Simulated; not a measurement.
# Tb2Ga2Sb4, PBE: a self-consistent calculation at fixed positions

Program: an electronic-structure code (development build), plane waves with its own PAW datasets. The cell is a known structure type with other elements put in, at an estimated volume. It was generated, and needn't be a real material.

## Input

Lengths are in Å, energies in eV and positions fractional. Keys for the starting density, mixing and convergence are left out.

```yaml
crystal:
  lattice:
    - [4.35079842, 0.0, 0.0]
    - [2.17539972, -11.15443085, 0.0]
    - [0.0, 0.0, -4.37422535]
  atoms:
    - { symbol: Tb, position: [0.13863, 0.72274, 0.75], spin: 6.0 }
    - { symbol: Tb, position: [0.86137, 0.27726, 0.25], spin: -6.0 }
    - { symbol: Ga, position: [0.1538, 0.0, 0.0] }
    - { symbol: Ga, position: [0.8462, 0.0, 0.5] }
    - { symbol: Sb, position: [0.40698, 0.18604, 0.75] }
    - { symbol: Sb, position: [0.59302, 0.81396, 0.25] }
    - { symbol: Sb, position: [0.75016, 0.49968, 0.75] }
    - { symbol: Sb, position: [0.24984, 0.50032, 0.25] }
kpoints:
  mp_grid: { grid: [4, 2, 4], shift: [0.5, 0.0, 0.0] }
magnetization:
  spin_polarized: true
scf:
  occupations: { method: fermi_dirac }
hamiltonian:
  pseudopotentials: { kind: paw }
  xc: pbe
basis:
  ecutwfc: 420
```

## Result

- Free energy: -53396.3283 eV per cell, -6674.5410 eV per atom (its zero depends on the PAW datasets)
- Energy extrapolated to zero smearing: -53396.1068 eV per cell
- Valence electrons: 124
- k-points at the start of the run: 16
- Spin: collinear
- Total spin moment of the cell: about 0.0 μB

Electrons near each atom are the smooth valence density's integral over a sphere (radii in Å: Tb 1.40, Ga 1.40, Sb 1.40). The spheres may overlap, only waves up to 11 Å⁻¹ are summed, and the values aren't ionic charges. The spin moments are the program's own, from other spheres that don't overlap.

| Atom | Electrons | Spin moment, μB |
|---|---|---|
| Tb 1 | 16.69 | 5.84 |
| Tb 2 | 16.69 | -5.84 |
| Ga 3 | 11.99 | 0.00 |
| Ga 4 | 11.99 | 0.00 |
| Sb 5 | 13.18 | 0.01 |
| Sb 6 | 13.18 | -0.01 |
| Sb 7 | 13.11 | 0.00 |
| Sb 8 | 13.11 | 0.00 |

Long-wave Fourier components of the smooth valence density, as its integral over the cell times exp(-iG·r), in electrons:

| h k l | d, Å | Re | Im |
|---|---|---|---|
| 0 1 0 | 11.154 | 1.56 | 0.00 |
| 0 2 0 | 5.577 | 0.53 | 0.00 |
| 1 0 0 | 4.270 | 11.7 | 0.00 |
| 1 1 0 | 4.270 | 11.7 | 0.00 |
| 0 1 1 | 4.072 | -7.25 | 0.00 |
| 0 1 -1 | 4.072 | 7.25 | 0.00 |
| 1 2 0 | 3.755 | -7.79 | 0.00 |
| 1 -1 0 | 3.755 | -7.79 | 0.00 |
| 0 3 0 | 3.718 | -6.88 | 0.00 |
| 0 2 1 | 3.442 | 22.6 | 0.00 |
| 0 2 -1 | 3.442 | -22.6 | 0.00 |
| 1 3 0 | 3.115 | 20.3 | 0.00 |
| 1 -2 0 | 3.115 | 20.3 | 0.00 |
| 1 0 1 | 3.056 | 9.70 | -15.0 |

This state isn't known to be the ground state. An open f shell has many self-consistent states, and a run often ends in a higher one.
